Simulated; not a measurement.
# Co2Nb2Sn2, PBE: a self-consistent calculation at fixed positions

Program: an electronic-structure code (development build), plane waves with its own PAW datasets. The cell is strained, with displaced atoms. It was generated, and needn't be a real material.

## Input

Lengths are in Å, energies in eV and positions fractional. Keys for the starting density, mixing and convergence are left out.

```yaml
crystal:
  lattice:
    - [-2.988982, 5.855301, 2.921875]
    - [2.920492, -0.032804, 2.918993]
    - [2.913512, 2.902827, -0.025824]
  atoms:
    - { symbol: Co, position: [0.242947, 0.754189, 0.456413] }
    - { symbol: Co, position: [0.743501, 0.225731, 0.576085] }
    - { symbol: Nb, position: [0.014043, 0.038347, 0.983554] }
    - { symbol: Nb, position: [0.506301, 0.472106, 0.037566] }
    - { symbol: Sn, position: [0.143393, 0.353125, 0.29194] }
    - { symbol: Sn, position: [0.642582, 0.882728, 0.251743] }
kpoints:
  mp_grid: { grid: [3, 5, 5], shift: [0.0, 0.5, 0.5] }
magnetization:
  spin_polarized: false
scf:
  occupations: { method: fermi_dirac }
  lower_state_search: "off"
hamiltonian:
  pseudopotentials: { kind: paw }
  xc: pbe
basis:
  ecutwfc: 420
```

## Result

- Free energy: -31398.4466 eV per cell, -5233.0744 eV per atom (its zero depends on the PAW datasets)
- Energy extrapolated to zero smearing: -31398.3522 eV per cell
- Valence electrons: 88
- k-points at the start of the run: 38
- Spin: not polarised

Electrons near each atom are the smooth valence density's integral over a sphere (radii in Å: Co 1.39, Nb 1.40, Sn 1.40). The spheres may overlap, only waves up to 11 Å⁻¹ are summed, and the values aren't ionic charges.

| Atom | Electrons |
|---|---|
| Co 1 | 17.05 |
| Co 2 | 16.94 |
| Nb 3 | 11.66 |
| Nb 4 | 11.61 |
| Sn 5 | 13.26 |
| Sn 6 | 13.12 |

Long-wave Fourier components of the smooth valence density, as the integral over the cell of the density times exp(-iG·r), in electrons:

| h k l | d, Å | Re | Im |
|---|---|---|---|
| 1 0 0 | 6.800 | -0.03 | -0.58 |
| 0 1 0 | 3.539 | 3.63 | -4.35 |
| 1 0 1 | 3.525 | -11.0 | 4.98 |
| 0 1 1 | 3.512 | 8.15 | -0.53 |
| 2 0 0 | 3.400 | -15.5 | -21.9 |
| 1 -1 0 | 3.398 | -8.76 | 17.8 |
| 0 0 1 | 3.387 | -12.1 | -16.1 |
| 1 1 1 | 3.348 | -6.96 | 14.8 |
| 1 -1 -1 | 2.934 | 21.0 | 2.75 |
| 1 1 0 | 2.933 | 21.5 | 2.50 |
| 2 0 1 | 2.923 | 21.1 | 2.77 |
| 2 -1 0 | 2.705 | -1.24 | 0.62 |
| 1 0 -1 | 2.701 | 7.31 | 0.21 |
| 2 1 1 | 2.667 | -6.80 | -1.85 |

This state isn't known to be the ground state. Spin polarisation was switched off, and a magnetic state may lie much lower.
